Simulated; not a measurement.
# V2Cl4, r2SCAN: a self-consistent calculation at fixed positions

Program: an electronic-structure code (development build), plane waves with its own PAW datasets. The cell is a known structure type with other elements put in, at an estimated volume. It was generated, and needn't be a real material.

## Input

Lengths are in Å, energies in eV and positions fractional. Keys for the starting density, mixing and convergence are left out.

```yaml
crystal:
  lattice:
    - [5.90640457, 0.0, 0.0]
    - [0.0, 5.90640457, 0.0]
    - [0.0, 0.0, 3.88258494]
  atoms:
    - { symbol: V, position: [0.0, 0.0, 0.0], spin: 3.0 }
    - { symbol: V, position: [0.5, 0.5, 0.5], spin: 3.0 }
    - { symbol: Cl, position: [0.304, 0.304, 0.0] }
    - { symbol: Cl, position: [0.696, 0.696, 0.0] }
    - { symbol: Cl, position: [0.804, 0.196, 0.5] }
    - { symbol: Cl, position: [0.196, 0.804, 0.5] }
kpoints:
  mp_grid: { grid: [3, 3, 5], shift: [0.0, 0.0, 0.0] }
magnetization:
  spin_polarized: true
scf:
  occupations: { method: fermi_dirac }
hamiltonian:
  pseudopotentials: { kind: paw }
  xc: r2scan
basis:
  ecutwfc: 500
```

## Result

- Free energy: -10178.1223 eV per cell, -1696.3537 eV per atom (its zero depends on the PAW datasets)
- Energy extrapolated to zero smearing: -10178.1223 eV per cell
- Valence electrons: 54
- k-points at the start of the run: 9
- Spin: collinear
- Total spin moment of the cell: about 6.0 μB

Electrons near each atom are the smooth valence density's integral over a sphere (radii in Å: V 1.40, Cl 1.28). The spheres may overlap, only waves up to 11 Å⁻¹ are summed, and the values aren't ionic charges. The spin moments are the program's own, from other spheres that don't overlap.

| Atom | Electrons | Spin moment, μB |
|---|---|---|
| V 1 | 11.80 | 2.54 |
| V 2 | 11.80 | 2.54 |
| Cl 3 | 6.28 | 0.00 |
| Cl 4 | 6.28 | 0.00 |
| Cl 5 | 6.28 | 0.00 |
| Cl 6 | 6.28 | 0.00 |

Long-wave Fourier components of the smooth valence density, as the integral over the cell of the density times exp(-iG·r), in electrons:

| h k l | d, Å | Re | Im |
|---|---|---|---|
| 1 1 0 | 4.176 | 22.0 | 0.00 |
| 1 -1 0 | 4.176 | 22.0 | 0.00 |
| 0 1 1 | 3.244 | 12.3 | 0.00 |
| 0 1 -1 | 3.244 | 12.3 | 0.00 |
| 1 0 1 | 3.244 | 12.3 | 0.00 |
| 1 0 -1 | 3.244 | 12.3 | 0.00 |
| 0 2 0 | 2.953 | 5.94 | 0.00 |
| 2 0 0 | 2.953 | 5.94 | 0.00 |
| 1 1 1 | 2.844 | -11.5 | 0.00 |
| 1 1 -1 | 2.844 | -11.5 | 0.00 |
| 1 -1 1 | 2.844 | 11.5 | 0.00 |
| 1 -1 -1 | 2.844 | 11.5 | 0.00 |
| 1 2 0 | 2.641 | 6.78 | 0.00 |
| 1 -2 0 | 2.641 | -6.78 | 0.00 |

This state isn't known to be the ground state.
